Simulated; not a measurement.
# AsGeMn3, r2SCAN: a self-consistent calculation at fixed positions

Program: an electronic-structure code (development build), plane waves with its own PAW datasets. The cell is a known structure type with other elements put in, at an estimated volume. It was generated, and needn't be a real material.

## Input

Lengths are in Å, energies in eV and positions fractional. Keys for the starting density, mixing and convergence are left out.

```yaml
crystal:
  lattice:
    - [4.129195, 0.0, 0.0]
    - [0.0, 4.129195, 0.0]
    - [0.0, 0.0, 4.129195]
  atoms:
    - { symbol: As, position: [0.0, 0.0, 0.0] }
    - { symbol: Ge, position: [0.5, 0.5, 0.5] }
    - { symbol: Mn, position: [0.0, 0.5, 0.5] }
    - { symbol: Mn, position: [0.5, 0.0, 0.5] }
    - { symbol: Mn, position: [0.5, 0.5, 0.0] }
kpoints:
  mp_grid: { grid: [4, 4, 4], shift: [0.0, 0.0, 0.0] }
magnetization:
  spin_polarized: false
scf:
  occupations: { method: cold, width: 0.1209 }
  lower_state_search: "off"
hamiltonian:
  pseudopotentials: { kind: paw }
  xc: r2scan
basis:
  ecutwfc: 500
```

## Result

- Free energy: -20870.4266 eV per cell, -4174.0853 eV per atom (its zero depends on the PAW datasets)
- Energy extrapolated to zero smearing: -20870.4208 eV per cell
- Valence electrons: 74
- k-points at the start of the run: 10
- Spin: not polarised

Electrons near each atom are the smooth valence density's integral over a sphere (radii in Å: As 1.40, Ge 1.40, Mn 1.40). The spheres may overlap, only waves up to 11 Å⁻¹ are summed, and the values aren't ionic charges.

| Atom | Electrons |
|---|---|
| As 1 | 13.84 |
| Ge 2 | 15.33 |
| Mn 3 | 15.05 |
| Mn 4 | 15.05 |
| Mn 5 | 15.05 |

Long-wave Fourier components of the smooth valence density, as its integral over the cell times exp(-iG·r), in electrons:

| h k l | d, Å | Re | Im |
|---|---|---|---|
| 0 0 1 | 4.129 | -11.7 | 0.00 |
| 0 1 0 | 4.129 | -11.7 | 0.00 |
| 1 0 0 | 4.129 | -11.7 | 0.00 |
| 0 1 1 | 2.920 | 9.18 | 0.00 |
| 0 1 -1 | 2.920 | 9.18 | 0.00 |
| 1 0 1 | 2.920 | 9.18 | 0.00 |
| 1 0 -1 | 2.920 | 9.18 | 0.00 |
| 1 1 0 | 2.920 | 9.18 | 0.00 |
| 1 -1 0 | 2.920 | 9.18 | 0.00 |
| 1 1 1 | 2.384 | 26.5 | 0.00 |
| 1 1 -1 | 2.384 | 26.5 | 0.00 |
| 1 -1 1 | 2.384 | 26.5 | 0.00 |
| 1 -1 -1 | 2.384 | 26.5 | 0.00 |
| 0 0 2 | 2.065 | 38.1 | 0.00 |

This state isn't known to be the ground state.
